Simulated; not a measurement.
# H2La, revPBE: a self-consistent calculation at fixed positions

Program: an electronic-structure code (development build), plane waves with its own PAW datasets. The cell is strained, with displaced atoms. It was generated, and needn't be a real material.

## Input

Lengths are in Å, energies in eV and positions fractional. Keys for the starting density, mixing and convergence are left out.

```yaml
crystal:
  lattice:
    - [-0.106196, 2.885426, 2.793646]
    - [2.840849, -0.108574, 2.796024]
    - [2.77429, 2.821245, -0.042015]
  atoms:
    - { symbol: H, position: [0.245888, 0.251203, 0.255442] }
    - { symbol: H, position: [0.781968, 0.748705, 0.718602] }
    - { symbol: La, position: [0.993605, 0.985214, 0.00419] }
kpoints:
  mp_grid: { grid: [5, 5, 6], shift: [0.0, 0.5, 0.5] }
magnetization:
  spin_polarized: false
scf:
  occupations: { method: fermi_dirac }
  lower_state_search: "off"
hamiltonian:
  pseudopotentials: { kind: paw }
  xc: revpbe
basis:
  ecutwfc: 420
```

## Result

- Free energy: -6290.6139 eV per cell, -2096.8713 eV per atom (its zero depends on the PAW datasets)
- Energy extrapolated to zero smearing: -6290.5966 eV per cell
- Valence electrons: 13
- k-points at the start of the run: 75
- Spin: not polarised

Electrons near each atom are the smooth valence density's integral over a sphere (radii in Å: H 0.66, La 1.40). The spheres may overlap, only waves up to 11 Å⁻¹ are summed, and the values aren't ionic charges.

| Atom | Electrons |
|---|---|
| H 1 | 0.66 |
| H 2 | 0.67 |
| La 3 | 8.16 |

Long-wave Fourier components of the smooth valence density, as its integral over the cell times exp(-iG·r), in electrons:

| h k l | d, Å | Re | Im |
|---|---|---|---|
| 0 1 0 | 3.368 | 4.71 | 0.44 |
| 1 0 0 | 3.365 | 4.92 | 0.17 |
| 0 0 1 | 3.269 | 4.33 | -0.13 |
| 1 1 1 | 3.205 | 4.38 | 0.46 |
| 1 0 1 | 2.903 | 2.29 | 0.06 |
| 0 1 1 | 2.857 | 2.22 | 0.12 |
| 1 1 0 | 2.815 | 2.12 | 0.62 |
| 1 -1 0 | 2.100 | 2.80 | -0.18 |
| 0 1 -1 | 2.038 | 2.56 | 0.10 |
| 1 0 -1 | 2.020 | 2.46 | -0.07 |
| 2 1 1 | 2.005 | 2.43 | 0.12 |
| 1 2 1 | 1.991 | 2.36 | 0.28 |
| 1 1 2 | 1.978 | 2.33 | 0.18 |
| 1 -1 1 | 1.778 | 0.83 | -0.06 |

This state isn't known to be the ground state.
